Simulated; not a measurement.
# Tb4Mn8, r2SCAN: a self-consistent calculation at fixed positions

Program: an electronic-structure code (development build), plane waves with its own PAW datasets. The cell matches entry 1539314 of the Crystallography Open Database, at 1.020 times its volume per atom.

## Input

Lengths are in Å, energies in eV and positions fractional. Keys for the starting density, mixing and convergence are left out.

```yaml
crystal:
  lattice:
    - [3.8349508, 7.6699016, 3.8349508]
    - [3.8349508, 0.0, 3.8349508]
    - [-3.8349508, 0.0, 3.8349508]
  atoms:
    - { symbol: Tb, position: [0.0, 0.0, 0.0], spin: 6.0 }
    - { symbol: Tb, position: [0.5, 0.0, 0.5], spin: -6.0 }
    - { symbol: Tb, position: [0.25, 0.25, 0.0], spin: 6.0 }
    - { symbol: Tb, position: [0.75, 0.25, 0.5], spin: -6.0 }
    - { symbol: Mn, position: [0.125, 0.625, 0.5], spin: 4.5 }
    - { symbol: Mn, position: [0.625, 0.625, 0.0], spin: -4.5 }
    - { symbol: Mn, position: [0.375, 0.625, 0.75], spin: 4.5 }
    - { symbol: Mn, position: [0.875, 0.625, 0.25], spin: -4.5 }
    - { symbol: Mn, position: [0.375, 0.625, 0.25], spin: 4.5 }
    - { symbol: Mn, position: [0.875, 0.625, 0.75], spin: -4.5 }
    - { symbol: Mn, position: [0.125, 0.125, 0.5], spin: 4.5 }
    - { symbol: Mn, position: [0.625, 0.125, 0.0], spin: -4.5 }
kpoints:
  mp_grid: { grid: [3, 4, 4], shift: [0.5, 0.0, 0.0] }
magnetization:
  spin_polarized: true
scf:
  occupations: { method: gaussian, width: 0.0708 }
hamiltonian:
  pseudopotentials: { kind: paw }
  xc: r2scan
basis:
  ecutwfc: 500
```

## Result

- Free energy: -71060.0920 eV per cell, -5921.6743 eV per atom (its zero depends on the PAW datasets)
- Energy extrapolated to zero smearing: -71060.0796 eV per cell
- Valence electrons: 196
- k-points at the start of the run: 26 (the crystal's symmetry wasn't imposed)
- Spin: collinear
- Total spin moment of the cell: about 0.0 μB

Electrons near each atom are the smooth valence density's integral over a sphere (radii in Å: Tb 1.40, Mn 1.40). The spheres may overlap, only waves up to 11 Å⁻¹ are summed, and the values aren't ionic charges. The spin moments are the program's own, from other spheres that don't overlap.

| Atom | Electrons | Spin moment, μB |
|---|---|---|
| Tb 1 | 16.81 | -6.17 |
| Tb 2 | 16.81 | -6.17 |
| Tb 3 | 16.81 | 6.16 |
| Tb 4 | 16.81 | 6.16 |
| Mn 5 | 14.31 | 3.68 |
| Mn 6 | 14.31 | 3.68 |
| Mn 7 | 14.31 | -3.68 |
| Mn 8 | 14.31 | -3.69 |
| Mn 9 | 14.31 | -3.69 |
| Mn 10 | 14.31 | -3.68 |
| Mn 11 | 14.31 | 3.68 |
| Mn 12 | 14.31 | 3.68 |

Long-wave Fourier components of the smooth valence density, as the integral over the cell of the density times exp(-iG·r), in electrons:

| h k l | d, Å | Re | Im |
|---|---|---|---|
| 1 0 -1 | 4.428 | -6.05 | 6.06 |
| 2 1 0 | 4.428 | -6.05 | -6.05 |
| 0 1 0 | 4.428 | -6.05 | 6.05 |
| 1 0 1 | 4.428 | -6.05 | 6.05 |
| 3 1 -1 | 2.712 | 42.1 | 0.02 |
| 0 0 2 | 2.712 | 42.2 | 0.00 |
| 1 -1 -1 | 2.712 | 42.1 | 0.01 |
| 3 1 1 | 2.712 | 42.1 | 0.02 |
| 1 -1 1 | 2.712 | 42.1 | 0.01 |
| 2 2 0 | 2.712 | 42.2 | 0.00 |
| 1 0 -2 | 2.557 | -0.02 | -0.01 |
| 3 2 0 | 2.557 | -0.02 | 0.02 |
| 1 0 2 | 2.557 | 0.02 | 0.01 |
| 1 2 0 | 2.557 | 0.01 | 0.02 |

This state isn't known to be the ground state. An open f shell has many self-consistent states, and a run often ends in a higher one.
